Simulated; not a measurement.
# Pb2W2O8, revPBE: a self-consistent calculation at fixed positions

Program: an electronic-structure code (development build), plane waves with its own PAW datasets. The cell matches entry 9009815 of the Crystallography Open Database, at 1.021 times its volume per atom.

## Input

Lengths are in Å, energies in eV and positions fractional. Keys for the starting density, mixing and convergence are left out.

```yaml
crystal:
  lattice:
    - [-2.74688323, 2.74688323, 6.03805379]
    - [2.74688323, -2.74688323, 6.03805379]
    - [2.74688323, 2.74688323, -6.03805379]
  atoms:
    - { symbol: Pb, position: [0.875, 0.625, 0.25] }
    - { symbol: Pb, position: [0.125, 0.375, 0.75] }
    - { symbol: W, position: [0.375, 0.125, 0.25] }
    - { symbol: W, position: [0.625, 0.875, 0.75] }
    - { symbol: O, position: [0.15252, 0.2735, 0.34106] }
    - { symbol: O, position: [0.7735, 0.93244, 0.12098] }
    - { symbol: O, position: [0.43244, 0.81146, 0.15894] }
    - { symbol: O, position: [0.31146, 0.65252, 0.37902] }
    - { symbol: O, position: [0.84748, 0.7265, 0.65894] }
    - { symbol: O, position: [0.2265, 0.06756, 0.87902] }
    - { symbol: O, position: [0.56756, 0.18854, 0.84106] }
    - { symbol: O, position: [0.68854, 0.34748, 0.62098] }
kpoints:
  mp_grid: { grid: [4, 4, 5], shift: [0.0, 0.0, 0.0] }
magnetization:
  spin_polarized: false
scf:
  occupations: { method: fermi_dirac }
  lower_state_search: "off"
hamiltonian:
  pseudopotentials: { kind: paw }
  xc: revpbe
basis:
  ecutwfc: 420
```

## Result

- Free energy: -49175.6677 eV per cell, -4097.9723 eV per atom (its zero depends on the PAW datasets)
- Energy extrapolated to zero smearing: -49175.6677 eV per cell
- Valence electrons: 104
- k-points at the start of the run: 42
- Spin: not polarised

Electrons near each atom are the smooth valence density's integral over a sphere (radii in Å: Pb 1.40, W 1.40, O 0.95). The spheres may overlap, only waves up to 11 Å⁻¹ are summed, and the values aren't ionic charges.

| Atom | Electrons |
|---|---|
| Pb 1 | 11.74 |
| Pb 2 | 11.74 |
| W 3 | 14.00 |
| W 4 | 14.00 |
| O 5 | 5.76 |
| O 6 | 5.76 |
| O 7 | 5.76 |
| O 8 | 5.76 |
| O 9 | 5.76 |
| O 10 | 5.76 |
| O 11 | 5.76 |
| O 12 | 5.76 |

Long-wave Fourier components of the smooth valence density, as its integral over the cell times exp(-iG·r), in electrons:

| h k l | d, Å | Re | Im |
|---|---|---|---|
| 0 1 0 | 5.001 | 6.01 | 0.00 |
| 0 1 -1 | 5.001 | 6.01 | 0.00 |
| 1 0 0 | 5.001 | -6.01 | 0.00 |
| 1 0 -1 | 5.001 | 6.01 | 0.00 |
| 0 2 -1 | 3.267 | 33.1 | 0.00 |
| 1 1 0 | 3.267 | -33.1 | 0.00 |
| 1 1 -2 | 3.267 | 33.1 | 0.00 |
| 2 0 -1 | 3.267 | -33.1 | 0.00 |
| 1 2 -2 | 3.247 | 6.68 | 0.00 |
| 1 2 -1 | 3.247 | -6.68 | 0.00 |
| 2 1 -1 | 3.247 | -6.68 | 0.00 |
| 2 1 -2 | 3.247 | -6.68 | 0.00 |
| 2 2 -2 | 3.019 | -12.0 | 0.00 |
| 1 -1 1 | 2.747 | -7.01 | 0.00 |

This state isn't known to be the ground state.
